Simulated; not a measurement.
# Cu4Ca2S4, r2SCAN +U: a self-consistent calculation at fixed positions

Program: an electronic-structure code (development build), plane waves with its own PAW datasets. The cell matches entry 4001658 of the Crystallography Open Database, at 1.033 times its volume per atom.

## Input

Lengths are in Å, energies in eV and positions fractional. Keys for the starting density, mixing and convergence are left out.

```yaml
crystal:
  lattice:
    - [1.99144561, 3.44928488, 0.0]
    - [5.97433682, -3.44928488, 0.0]
    - [0.0, 0.0, 6.59400999]
  atoms:
    - { symbol: Cu, position: [0.0, 0.3333, 0.37649] }
    - { symbol: Cu, position: [0.5, 0.8333, 0.37649] }
    - { symbol: Cu, position: [0.0, 0.6667, 0.62351] }
    - { symbol: Cu, position: [0.5, 0.1667, 0.62351] }
    - { symbol: Ca, position: [0.0, 0.0, 0.0] }
    - { symbol: Ca, position: [0.5, 0.5, 0.0] }
    - { symbol: S, position: [0.0, 0.3333, 0.7463] }
    - { symbol: S, position: [0.5, 0.8333, 0.7463] }
    - { symbol: S, position: [0.0, 0.6667, 0.2537] }
    - { symbol: S, position: [0.5, 0.1667, 0.2537] }
kpoints:
  mp_grid: { grid: [5, 3, 3], shift: [0.0, 0.0, 0.0] }
magnetization:
  spin_polarized: true
scf:
  occupations: { method: fermi_dirac, width: 0.027 }
hamiltonian:
  pseudopotentials: { kind: paw }
  xc: r2scan
  hubbard: { projectors: atomic, sites: [{ species: Cu, l: d, u_eff: 6.81 }] }
basis:
  ecutwfc: 500
```

## Result

- Free energy: -33801.1896 eV per cell, -3380.1190 eV per atom (its zero depends on the PAW datasets)
- Energy extrapolated to zero smearing: -33801.1896 eV per cell
- Valence electrons: 120
- k-points at the start of the run: 15
- Spin: collinear, with every site's spin moment under 0.01 μB

Electrons near each atom are the smooth valence density's integral over a sphere (radii in Å: Cu 1.40, Ca 1.40, S 1.32). The spheres may overlap, only waves up to 11 Å⁻¹ are summed, and the values aren't ionic charges.

| Atom | Electrons |
|---|---|
| Cu 1 | 18.51 |
| Cu 2 | 18.51 |
| Cu 3 | 18.51 |
| Cu 4 | 18.51 |
| Ca 5 | 8.44 |
| Ca 6 | 8.44 |
| S 7 | 5.47 |
| S 8 | 5.47 |
| S 9 | 5.47 |
| S 10 | 5.47 |

Long-wave Fourier components of the smooth valence density, as its integral over the cell times exp(-iG·r), in electrons:

| h k l | d, Å | Re | Im |
|---|---|---|---|
| 0 0 1 | 6.594 | -34.4 | 0.00 |
| 0 2 0 | 3.449 | -25.1 | 0.00 |
| 1 1 0 | 3.449 | -25.0 | 0.00 |
| 1 -1 0 | 3.449 | -25.0 | 0.00 |
| 0 0 2 | 3.297 | 0.83 | 0.00 |
| 0 2 1 | 3.056 | 58.8 | 0.00 |
| 0 2 -1 | 3.056 | 6.14 | 0.00 |
| 1 1 1 | 3.056 | 6.11 | 0.00 |
| 1 1 -1 | 3.056 | 58.8 | 0.00 |
| 1 -1 1 | 3.056 | 58.8 | 0.00 |
| 1 -1 -1 | 3.056 | 6.11 | 0.00 |
| 0 2 2 | 2.383 | -33.2 | 0.00 |
| 0 2 -2 | 2.383 | 56.5 | 0.00 |
| 1 1 2 | 2.383 | 56.6 | 0.00 |

This state isn't known to be the ground state.
